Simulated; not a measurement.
# La3Te3, r2SCAN: a self-consistent calculation at fixed positions

Program: an electronic-structure code (development build), plane waves with its own PAW datasets. The cell is a slab in vacuum. It was generated, and needn't be a real material.

## Input

Lengths are in Å, energies in eV and positions fractional. Keys for the starting density, mixing and convergence are left out.

```yaml
crystal:
  lattice:
    - [4.334781, 0.0, 0.0]
    - [2.130085, -3.802927, 0.0]
    - [0.0, 0.0, 25.84375527]
  atoms:
    - { symbol: La, position: [0.138486, 0.125094, 0.32889957] }
    - { symbol: La, position: [0.443545, 0.49003, 0.47265467] }
    - { symbol: La, position: [0.696833, 0.752816, 0.60864517] }
    - { symbol: Te, position: [0.792394, 0.679035, 0.39067282] }
    - { symbol: Te, position: [0.092349, 0.117549, 0.55112591] }
    - { symbol: Te, position: [0.464059, 0.378414, 0.67110043] }
kpoints:
  mp_grid: { grid: [5, 5, 1], shift: [0.0, 0.5, 0.0] }
magnetization:
  spin_polarized: false
scf:
  occupations: { method: fermi_dirac }
  lower_state_search: "off"
hamiltonian:
  pseudopotentials: { kind: paw }
  xc: r2scan
efield:
  axis: 3
  dipole_correction: true
  amplitude: -0.236
basis:
  ecutwfc: 500
```

## Result

- Free energy: -39783.9966 eV per cell, -6630.6661 eV per atom (its zero depends on the PAW datasets)
- Energy extrapolated to zero smearing: -39783.9311 eV per cell
- Valence electrons: 81
- k-points at the start of the run: 13
- Spin: not polarised

Electrons near each atom are the smooth valence density's integral over a sphere (radii in Å: La 1.40, Te 1.40). The spheres may overlap, only waves up to 11 Å⁻¹ are summed, and the values aren't ionic charges.

| Atom | Electrons |
|---|---|
| La 1 | 8.31 |
| La 2 | 8.23 |
| La 3 | 8.47 |
| Te 4 | 14.44 |
| Te 5 | 14.47 |
| Te 6 | 14.30 |

Long-wave Fourier components of the smooth valence density, as its integral over the cell times exp(-iG·r), in electrons:

| h k l | d, Å | Re | Im |
|---|---|---|---|
| 0 0 1 | 25.844 | -59.0 | 4.45 |
| 0 0 2 | 12.922 | 13.1 | -5.04 |
| 0 0 3 | 8.615 | 19.0 | 2.27 |
| 0 0 4 | 6.461 | -19.4 | -0.97 |
| 0 0 5 | 5.169 | 2.77 | 4.91 |
| 0 0 6 | 4.307 | 6.99 | -11.7 |
| 0 1 0 | 3.803 | -6.31 | -3.88 |
| 1 0 0 | 3.782 | -2.18 | 1.35 |
| 0 1 1 | 3.762 | 11.9 | -2.79 |
| 0 1 -1 | 3.762 | -5.45 | 4.69 |
| 1 1 0 | 3.750 | -2.71 | -8.42 |
| 1 0 1 | 3.742 | 2.63 | -13.3 |
| 1 0 -1 | 3.742 | -4.91 | 10.3 |
| 1 1 1 | 3.711 | -6.96 | 18.5 |

This state isn't known to be the ground state.
